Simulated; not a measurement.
# LiCs2F5Ga, PBE: a self-consistent calculation at fixed positions

Program: an electronic-structure code (development build), plane waves with its own PAW datasets. The cell is a crystal's, with a point defect. It was generated, and needn't be a real material.

## Input

Lengths are in Å, energies in eV and positions fractional. Keys for the starting density, mixing and convergence are left out.

```yaml
crystal:
  lattice:
    - [3.03976, 5.393497, 0.176753]
    - [-2.920695, 5.324755, 0.093641]
    - [0.067644, 0.127059, 5.111525]
  atoms:
    - { symbol: Li, position: [0.009307, 0.99458, 0.50675] }
    - { symbol: Cs, position: [0.339579, 0.321396, 0.270197] }
    - { symbol: Cs, position: [0.67592, 0.665764, 0.73372] }
    - { symbol: F, position: [0.140526, 0.130446, 0.759412] }
    - { symbol: F, position: [0.723537, 0.129368, 0.770029] }
    - { symbol: F, position: [0.128659, 0.737172, 0.765718] }
    - { symbol: F, position: [0.277535, 0.85488, 0.237075] }
    - { symbol: F, position: [0.868877, 0.279517, 0.228537] }
    - { symbol: Ga, position: [0.986294, 0.014957, 0.997297] }
kpoints:
  mp_grid: { grid: [4, 4, 4], shift: [0.5, 0.5, 0.0] }
magnetization:
  spin_polarized: false
scf:
  occupations: { method: fermi_dirac }
  lower_state_search: "off"
hamiltonian:
  pseudopotentials: { kind: paw }
  xc: pbe
basis:
  ecutwfc: 420
```

## Result

- Free energy: -19378.9990 eV per cell, -2153.2221 eV per atom (its zero depends on the PAW datasets)
- Energy extrapolated to zero smearing: -19378.9600 eV per cell
- Valence electrons: 69
- k-points at the start of the run: 32
- Spin: not polarised

Electrons near each atom are the smooth valence density's integral over a sphere (radii in Å: Li 1.40, Cs 1.40, F 0.96, Ga 1.40). The spheres may overlap, only waves up to 11 Å⁻¹ are summed, and the values aren't ionic charges.

| Atom | Electrons |
|---|---|
| Li 1 | 3.91 |
| Cs 2 | 6.70 |
| Cs 3 | 6.71 |
| F 4 | 6.76 |
| F 5 | 6.75 |
| F 6 | 6.75 |
| F 7 | 6.71 |
| F 8 | 6.75 |
| Ga 9 | 13.42 |

Long-wave Fourier components of the smooth valence density, as its integral over the cell times exp(-iG·r), in electrons:

| h k l | d, Å | Re | Im |
|---|---|---|---|
| 1 1 0 | 5.353 | 22.8 | -6.50 |
| 1 0 0 | 5.255 | 18.5 | -3.87 |
| 0 1 0 | 5.159 | 19.0 | -5.33 |
| 0 0 1 | 5.105 | 10.6 | 6.73 |
| 1 1 1 | 3.790 | 4.78 | -1.02 |
| 1 0 1 | 3.752 | 3.42 | 5.78 |
| 0 1 1 | 3.631 | 3.47 | 3.53 |
| 0 1 -1 | 3.627 | 14.6 | -6.45 |
| 1 1 -1 | 3.606 | 15.3 | 0.30 |
| 1 0 -1 | 3.578 | 14.5 | -3.23 |
| 2 1 0 | 3.091 | 13.9 | -3.51 |
| 1 2 0 | 3.033 | 14.0 | -1.84 |
| 1 -1 0 | 2.979 | 3.71 | 0.51 |
| 2 1 1 | 2.713 | 3.31 | -3.56 |

This state isn't known to be the ground state.
